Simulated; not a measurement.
# SbO2, r2SCAN: a self-consistent calculation at fixed positions

Program: an electronic-structure code (development build), plane waves with its own PAW datasets. The cell is a known structure type with other elements put in, at an estimated volume. It was generated, and needn't be a real material.

## Input

Lengths are in Å, energies in eV and positions fractional. Keys for the starting density, mixing and convergence are left out.

```yaml
crystal:
  lattice:
    - [0.0, 2.729222, 2.729222]
    - [2.729222, 0.0, 2.729222]
    - [2.729222, 2.729222, 0.0]
  atoms:
    - { symbol: Sb, position: [0.0, 0.0, 0.0] }
    - { symbol: O, position: [0.25, 0.25, 0.25] }
    - { symbol: O, position: [0.75, 0.75, 0.75] }
kpoints:
  mp_grid: { grid: [6, 6, 6], shift: [0.0, 0.0, 0.0] }
magnetization:
  spin_polarized: false
scf:
  occupations: { method: gaussian, width: 0.0617 }
  lower_state_search: "off"
hamiltonian:
  pseudopotentials: { kind: paw }
  xc: r2scan
basis:
  ecutwfc: 500
```

## Result

- Free energy: -7633.7648 eV per cell, -2544.5883 eV per atom (its zero depends on the PAW datasets)
- Energy extrapolated to zero smearing: -7633.7623 eV per cell
- Valence electrons: 27
- k-points at the start of the run: 16
- Spin: not polarised

Electrons near each atom are the smooth valence density's integral over a sphere (radii in Å: Sb 1.40, O 0.95). The spheres may overlap, only waves up to 11 Å⁻¹ are summed, and the values aren't ionic charges.

| Atom | Electrons |
|---|---|
| Sb 1 | 12.72 |
| O 2 | 5.59 |
| O 3 | 5.59 |

Long-wave Fourier components of the smooth valence density, as the integral over the cell of the density times exp(-iG·r), in electrons:

| h k l | d, Å | Re | Im |
|---|---|---|---|
| 0 0 1 | 3.151 | 9.07 | 0.00 |
| 0 1 0 | 3.151 | 9.07 | 0.00 |
| 1 0 0 | 3.151 | 9.07 | 0.00 |
| 1 1 1 | 3.151 | 9.07 | 0.00 |
| 0 1 1 | 2.729 | -0.33 | 0.00 |
| 1 0 1 | 2.729 | -0.33 | 0.00 |
| 1 1 0 | 2.729 | -0.33 | 0.00 |
| 1 2 1 | 1.930 | 11.4 | 0.00 |
| 2 1 1 | 1.930 | 11.4 | 0.00 |
| 0 1 -1 | 1.930 | 11.4 | 0.00 |
| 1 0 -1 | 1.930 | 11.4 | 0.00 |
| 1 1 2 | 1.930 | 11.4 | 0.00 |
| 1 -1 0 | 1.930 | 11.4 | 0.00 |
| 0 1 2 | 1.646 | 4.58 | 0.00 |

This state isn't known to be the ground state.
